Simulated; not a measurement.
# Sr4Zn2N4, r2SCAN: a self-consistent calculation at fixed positions

Program: an electronic-structure code (development build), plane waves with its own PAW datasets. The cell is a known structure type with other elements put in, at an estimated volume, with no exact symmetry. It was generated, and needn't be a real material.

## Input

Lengths are in Å, energies in eV and positions fractional. Keys for the starting density, mixing and convergence are left out.

```yaml
crystal:
  lattice:
    - [-0.09372851, 7.85573501, -0.06284388]
    - [3.78544658, -0.04686375, 0.03992109]
    - [1.80234816, 1.99319335, -6.19589749]
  atoms:
    - { symbol: Sr, position: [0.155805, 0.332265, 0.322061] }
    - { symbol: Sr, position: [0.671026, 0.333411, 0.312508] }
    - { symbol: Sr, position: [0.33279, 0.69942, 0.673646] }
    - { symbol: Sr, position: [0.850661, 0.662654, 0.670825] }
    - { symbol: Zn, position: [0.000745, 0.986939, 0.992069] }
    - { symbol: Zn, position: [0.492825, 0.014344, 0.002516] }
    - { symbol: "N", position: [0.070948, 0.163709, 0.699231] }
    - { symbol: "N", position: [0.58123, 0.167613, 0.693579] }
    - { symbol: "N", position: [0.421307, 0.860197, 0.292963] }
    - { symbol: "N", position: [0.921969, 0.847674, 0.286887] }
kpoints:
  mp_grid: { grid: [3, 5, 3], shift: [0.5, 0.5, 0.0] }
magnetization:
  spin_polarized: false
scf:
  occupations: { method: fermi_dirac }
  lower_state_search: "off"
hamiltonian:
  pseudopotentials: { kind: paw }
  xc: r2scan
basis:
  ecutwfc: 500
```

## Result

- Free energy: -22417.7166 eV per cell, -2241.7717 eV per atom (its zero depends on the PAW datasets)
- Energy extrapolated to zero smearing: -22417.7162 eV per cell
- Valence electrons: 84
- k-points at the start of the run: 23
- Spin: not polarised

Electrons near each atom are the smooth valence density's integral over a sphere (radii in Å: Sr 1.40, Zn 1.40, N 1.02). The spheres may overlap, only waves up to 11 Å⁻¹ are summed, and the values aren't ionic charges.

| Atom | Electrons |
|---|---|
| Sr 1 | 8.16 |
| Sr 2 | 8.15 |
| Sr 3 | 8.15 |
| Sr 4 | 8.17 |
| Zn 5 | 12.07 |
| Zn 6 | 11.94 |
| N 7 | 4.87 |
| N 8 | 4.76 |
| N 9 | 4.84 |
| N 10 | 4.84 |

Long-wave Fourier components of the smooth valence density, as the integral over the cell of the density times exp(-iG·r), in electrons:

| h k l | d, Å | Re | Im |
|---|---|---|---|
| 1 0 0 | 7.452 | 1.62 | -0.38 |
| 0 0 1 | 6.199 | 1.84 | -0.32 |
| 1 0 1 | 5.739 | 0.10 | 0.66 |
| 1 0 -1 | 4.163 | -1.09 | -1.15 |
| 2 0 1 | 3.761 | 14.8 | 1.70 |
| 2 0 0 | 3.726 | 18.0 | 1.21 |
| 0 1 0 | 3.641 | 17.1 | -0.26 |
| 0 1 1 | 3.598 | 15.2 | 0.27 |
| 1 -1 0 | 3.421 | -2.12 | -2.90 |
| 1 1 1 | 3.341 | 0.53 | 2.60 |
| 1 0 2 | 3.248 | -0.31 | 0.25 |
| 1 -1 -1 | 3.148 | 0.55 | -1.47 |
| 1 1 0 | 3.139 | -0.02 | 0.01 |
| 0 0 2 | 3.099 | -7.50 | -1.32 |

This state isn't known to be the ground state.
